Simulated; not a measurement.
# Lu5As4, PBE: a self-consistent calculation at fixed positions

Program: an electronic-structure code (development build), plane waves with its own PAW datasets. The cell is a known structure type with other elements put in, then strained and with its atoms displaced. It was generated, and needn't be a real material.

## Input

Lengths are in Å, energies in eV and positions fractional. Keys for the starting density, mixing and convergence are left out.

```yaml
crystal:
  lattice:
    - [0.005781, -0.061511, 3.733755]
    - [5.14216, -5.075076, 1.962996]
    - [5.128373, 5.06707, -1.94648]
  atoms:
    - { symbol: Lu, position: [0.980687, 0.000247, 0.004441] }
    - { symbol: As, position: [0.289988, 0.766862, 0.335419] }
    - { symbol: As, position: [0.071296, 0.654703, 0.778917] }
    - { symbol: As, position: [0.71311, 0.235121, 0.659129] }
    - { symbol: As, position: [0.948923, 0.343096, 0.247153] }
    - { symbol: Lu, position: [0.334606, 0.941996, 0.674166] }
    - { symbol: Lu, position: [0.326509, 0.32736, 0.936241] }
    - { symbol: Lu, position: [0.630677, 0.064039, 0.326684] }
    - { symbol: Lu, position: [0.696249, 0.671082, 0.072124] }
kpoints:
  mp_grid: { grid: [5, 3, 3], shift: [0.5, 0.5, 0.5] }
magnetization:
  spin_polarized: false
scf:
  occupations: { method: fermi_dirac }
  lower_state_search: "off"
hamiltonian:
  pseudopotentials: { kind: paw }
  xc: pbe
basis:
  ecutwfc: 420
```

## Result

- Free energy: -93091.9992 eV per cell, -10343.5555 eV per atom (its zero depends on the PAW datasets)
- Energy extrapolated to zero smearing: -93091.9256 eV per cell
- Valence electrons: 185
- k-points at the start of the run: 23
- Spin: not polarised

Electrons near each atom are the smooth valence density's integral over a sphere (radii in Å: Lu 1.40, As 1.40). The spheres may overlap, only waves up to 11 Å⁻¹ are summed, and the values aren't ionic charges.

| Atom | Electrons |
|---|---|
| Lu 1 | 23.21 |
| As 2 | 14.29 |
| As 3 | 14.28 |
| As 4 | 14.26 |
| As 5 | 14.24 |
| Lu 6 | 23.08 |
| Lu 7 | 23.13 |
| Lu 8 | 23.13 |
| Lu 9 | 23.15 |

Long-wave Fourier components of the smooth valence density, as its integral over the cell times exp(-iG·r), in electrons:

| h k l | d, Å | Re | Im |
|---|---|---|---|
| 0 1 0 | 7.198 | 31.3 | -1.07 |
| 0 0 1 | 7.187 | 31.9 | -2.18 |
| 0 1 1 | 5.135 | -15.9 | 2.05 |
| 0 1 -1 | 5.038 | -19.9 | 1.90 |
| 0 2 0 | 3.599 | -5.42 | -1.19 |
| 0 0 2 | 3.594 | -9.87 | 1.01 |
| 1 1 -1 | 3.539 | -1.69 | 1.22 |
| 1 1 0 | 3.511 | 2.21 | 2.86 |
| 1 0 -1 | 3.504 | -10.6 | 1.51 |
| 1 0 0 | 3.462 | -3.36 | -0.38 |
| 0 2 1 | 3.243 | -13.2 | 0.15 |
| 0 1 2 | 3.240 | 10.5 | -3.22 |
| 0 2 -1 | 3.194 | 9.19 | -2.28 |
| 0 1 -2 | 3.191 | -14.1 | 1.23 |

This state isn't known to be the ground state.
